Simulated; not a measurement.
# BSnPb3, PBE0: a self-consistent calculation at fixed positions

Program: an electronic-structure code (development build), plane waves with its own PAW datasets. The cell is a known structure type with other elements put in, at an estimated volume. It was generated, and needn't be a real material.

## Input

Lengths are in Å, energies in eV and positions fractional. Keys for the starting density, mixing and convergence are left out.

```yaml
crystal:
  lattice:
    - [5.095372, 0.0, 0.0]
    - [0.0, 5.095372, 0.0]
    - [0.0, 0.0, 5.095372]
  atoms:
    - { symbol: B, position: [0.5, 0.5, 0.5] }
    - { symbol: Sn, position: [0.0, 0.0, 0.0] }
    - { symbol: Pb, position: [0.0, 0.5, 0.5] }
    - { symbol: Pb, position: [0.5, 0.0, 0.5] }
    - { symbol: Pb, position: [0.5, 0.5, 0.0] }
kpoints:
  mp_grid: { grid: [2, 2, 2], shift: [0, 0, 0] }
magnetization:
  spin_polarized: false
scf:
  occupations: { method: fermi_dirac }
hamiltonian:
  pseudopotentials: { kind: paw }
  xc: pbe0
basis:
  ecutwfc: 420
```

## Result

The hybrid ran on the mesh above. Its free energy and density were then corrected to a 4×4×4 mesh, by adding the change that a PBE run showed between the two meshes.

- Free energy: -41901.1862 eV per cell, -8380.2372 eV per atom (its zero depends on the PAW datasets)
- Valence electrons: 59
- k-points at the start of the run: 4
- Spin: not polarised

Electrons near each atom are the smooth valence density's integral over a sphere (radii in Å: B 1.15, Sn 1.40, Pb 1.40). The spheres may overlap, only waves up to 11 Å⁻¹ are summed, and the values aren't ionic charges.

| Atom | Electrons |
|---|---|
| B 1 | 2.52 |
| Sn 2 | 12.04 |
| Pb 3 | 11.96 |
| Pb 4 | 11.96 |
| Pb 5 | 11.96 |

Long-wave Fourier components of the smooth valence density, as its integral over the cell times exp(-iG·r), in electrons:

| h k l | d, Å | Re | Im |
|---|---|---|---|
| 0 0 1 | 5.095 | -1.95 | 0.00 |
| 0 1 0 | 5.095 | -1.95 | 0.00 |
| 1 0 0 | 5.095 | -1.95 | 0.00 |
| 0 1 1 | 3.603 | 2.28 | 0.00 |
| 0 1 -1 | 3.603 | 2.28 | 0.00 |
| 1 0 1 | 3.603 | 2.28 | 0.00 |
| 1 0 -1 | 3.603 | 2.28 | 0.00 |
| 1 1 0 | 3.603 | 2.28 | 0.00 |
| 1 -1 0 | 3.603 | 2.28 | 0.00 |
| 1 1 1 | 2.942 | 28.5 | 0.00 |
| 1 1 -1 | 2.942 | 28.5 | 0.00 |
| 1 -1 1 | 2.942 | 28.5 | 0.00 |
| 1 -1 -1 | 2.942 | 28.5 | 0.00 |
| 0 0 2 | 2.548 | 26.5 | 0.00 |

This state isn't known to be the ground state.
